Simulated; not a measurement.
# LaO6N3, a composed functional: a self-consistent calculation at fixed positions

Program: an electronic-structure code (development build), plane waves with its own PAW datasets. The cell matches entry 2203238 of the Crystallography Open Database, at 1.025 times its volume per atom.

## Input

Lengths are in Å, energies in eV and positions fractional. Keys for the starting density, mixing and convergence are left out.

```yaml
crystal:
  lattice:
    - [5.354424, 3.091378, 1.376214]
    - [-5.354424, 3.091378, 1.376214]
    - [0.0, -6.182756, 1.376214]
  atoms:
    - { symbol: La, position: [0.2723, 0.2723, 0.2723] }
    - { symbol: O, position: [0.5591, 0.15312, 0.15308] }
    - { symbol: O, position: [0.15308, 0.5591, 0.15312] }
    - { symbol: O, position: [0.15312, 0.15308, 0.5591] }
    - { symbol: O, position: [0.6049, 0.86067, 0.86063] }
    - { symbol: O, position: [0.86063, 0.6049, 0.86067] }
    - { symbol: O, position: [0.86067, 0.86063, 0.6049] }
    - { symbol: "N", position: [0.4255, 0.88584, 0.88586] }
    - { symbol: "N", position: [0.88586, 0.4255, 0.88584] }
    - { symbol: "N", position: [0.88584, 0.88586, 0.4255] }
kpoints:
  mp_grid: { grid: [3, 3, 3], shift: [0, 0, 0] }
magnetization:
  spin_polarized: false
scf:
  occupations: { method: cold, width: 0.0319 }
hamiltonian:
  pseudopotentials: { kind: paw }
  xc:
    exchange: hjs_pbesol
    correlation: pbesol
    exx: { coeff: 0.272, omega: 0.299 }
total_charge: -1
basis:
  ecutwfc: 420
```

## Result

The hybrid ran on the mesh above. Its free energy and density were then corrected to a 5×5×5 mesh, by adding the change that a PBEsol run showed between the two meshes.

- Free energy: -10695.2019 eV per cell, -1069.5202 eV per atom (its zero depends on the PAW datasets)
- Valence electrons: 63
- k-points at the start of the run: 6
- Spin: not polarised

Electrons near each atom are the smooth valence density's integral over a sphere (radii in Å: La 1.40, O 0.95, N 1.02). The spheres may overlap, only waves up to 11 Å⁻¹ are summed, and the values aren't ionic charges.

| Atom | Electrons |
|---|---|
| La 1 | 8.11 |
| O 2 | 6.04 |
| O 3 | 6.04 |
| O 4 | 6.04 |
| O 5 | 6.00 |
| O 6 | 6.00 |
| O 7 | 6.00 |
| N 8 | 6.01 |
| N 9 | 6.01 |
| N 10 | 6.01 |

Long-wave Fourier components of the smooth valence density, as its integral over the cell times exp(-iG·r), in electrons:

| h k l | d, Å | Re | Im |
|---|---|---|---|
| 1 -1 0 | 5.354 | 4.91 | 0.00 |
| 0 1 -1 | 5.354 | 4.91 | 0.00 |
| 1 0 -1 | 5.354 | 4.91 | 0.00 |
| 0 0 1 | 3.772 | 4.84 | 2.17 |
| 0 1 0 | 3.772 | 4.84 | 2.17 |
| 1 0 0 | 3.772 | 4.84 | 2.17 |
| 1 1 -2 | 3.091 | -9.80 | 2.94 |
| 1 -2 1 | 3.091 | -9.80 | 2.94 |
| 2 -1 -1 | 3.091 | -9.80 | -2.94 |
| 1 1 -1 | 3.083 | -19.7 | 0.23 |
| 1 -1 1 | 3.083 | -19.7 | 0.23 |
| 1 -1 -1 | 3.083 | -19.7 | -0.23 |
| 2 -2 0 | 2.677 | 14.2 | -0.01 |
| 0 2 -2 | 2.677 | 14.2 | -0.01 |

This state isn't known to be the ground state.
